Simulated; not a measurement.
# F6CdTi, r2SCAN: a self-consistent calculation at fixed positions

Program: an electronic-structure code (development build), plane waves with its own PAW datasets. The cell is strained, with displaced atoms. It was generated, and needn't be a real material.

## Input

Lengths are in Å, energies in eV and positions fractional. Keys for the starting density, mixing and convergence are left out.

```yaml
crystal:
  lattice:
    - [5.239857, 0.032733, 0.025167]
    - [-2.591581, 4.559785, -0.043775]
    - [-2.58827, 1.477235, 4.565059]
  atoms:
    - { symbol: F, position: [0.356565, 0.992562, 0.169544] }
    - { symbol: F, position: [0.07332, 0.21807, 0.24802] }
    - { symbol: F, position: [0.802465, 0.670932, 0.23257] }
    - { symbol: F, position: [0.613002, 0.05959, 0.802806] }
    - { symbol: F, position: [0.948009, 0.80094, 0.762914] }
    - { symbol: F, position: [0.251252, 0.410819, 0.799999] }
    - { symbol: Cd, position: [0.001415, 0.994532, 0.992189] }
    - { symbol: Ti, position: [0.508604, 0.470974, 0.519017], spin: 1.0 }
kpoints:
  mp_grid: { grid: [4, 4, 4], shift: [0.0, 0.0, 0.5] }
magnetization:
  spin_polarized: true
scf:
  occupations: { method: gaussian, width: 0.088 }
hamiltonian:
  pseudopotentials: { kind: paw }
  xc: r2scan
basis:
  ecutwfc: 500
```

## Result

- Free energy: -15626.7127 eV per cell, -1953.3391 eV per atom (its zero depends on the PAW datasets)
- Energy extrapolated to zero smearing: -15626.7126 eV per cell
- Valence electrons: 74
- k-points at the start of the run: 32
- Spin: collinear
- Total spin moment of the cell: about 0.0 μB

Electrons near each atom are the smooth valence density's integral over a sphere (radii in Å: F 0.96, Cd 1.40, Ti 1.40). The spheres may overlap, only waves up to 11 Å⁻¹ are summed, and the values aren't ionic charges. The spin moments are the program's own, from other spheres that don't overlap.

| Atom | Electrons | Spin moment, μB |
|---|---|---|
| F 1 | 6.93 | -0.22 |
| F 2 | 6.72 | -0.06 |
| F 3 | 6.84 | -0.04 |
| F 4 | 6.74 | -0.10 |
| F 5 | 6.82 | -0.07 |
| F 6 | 6.72 | -0.07 |
| Cd 7 | 21.15 | -0.32 |
| Ti 8 | 10.16 | 0.75 |

Long-wave Fourier components of the smooth valence density, as the integral over the cell of the density times exp(-iG·r), in electrons:

| h k l | d, Å | Re | Im |
|---|---|---|---|
| 0 0 1 | 4.588 | 15.8 | 2.06 |
| 0 1 0 | 4.360 | 14.4 | -1.08 |
| 1 0 0 | 4.341 | 12.3 | -1.64 |
| 1 -1 -1 | 4.277 | 10.9 | 1.86 |
| 1 -1 0 | 3.806 | 28.1 | -4.57 |
| 1 0 -1 | 3.805 | 21.6 | 0.30 |
| 0 1 1 | 3.786 | 25.2 | -0.11 |
| 0 1 -1 | 2.768 | 22.4 | 2.38 |
| 1 0 1 | 2.751 | 16.0 | -4.86 |
| 1 -1 -2 | 2.718 | 19.7 | -2.03 |
| 1 1 0 | 2.651 | 4.11 | 5.20 |
| 1 -2 -1 | 2.622 | 6.80 | -5.61 |
| 2 -1 -1 | 2.620 | 2.75 | -4.44 |
| 1 -1 1 | 2.367 | -0.22 | -0.83 |

This state isn't known to be the ground state.
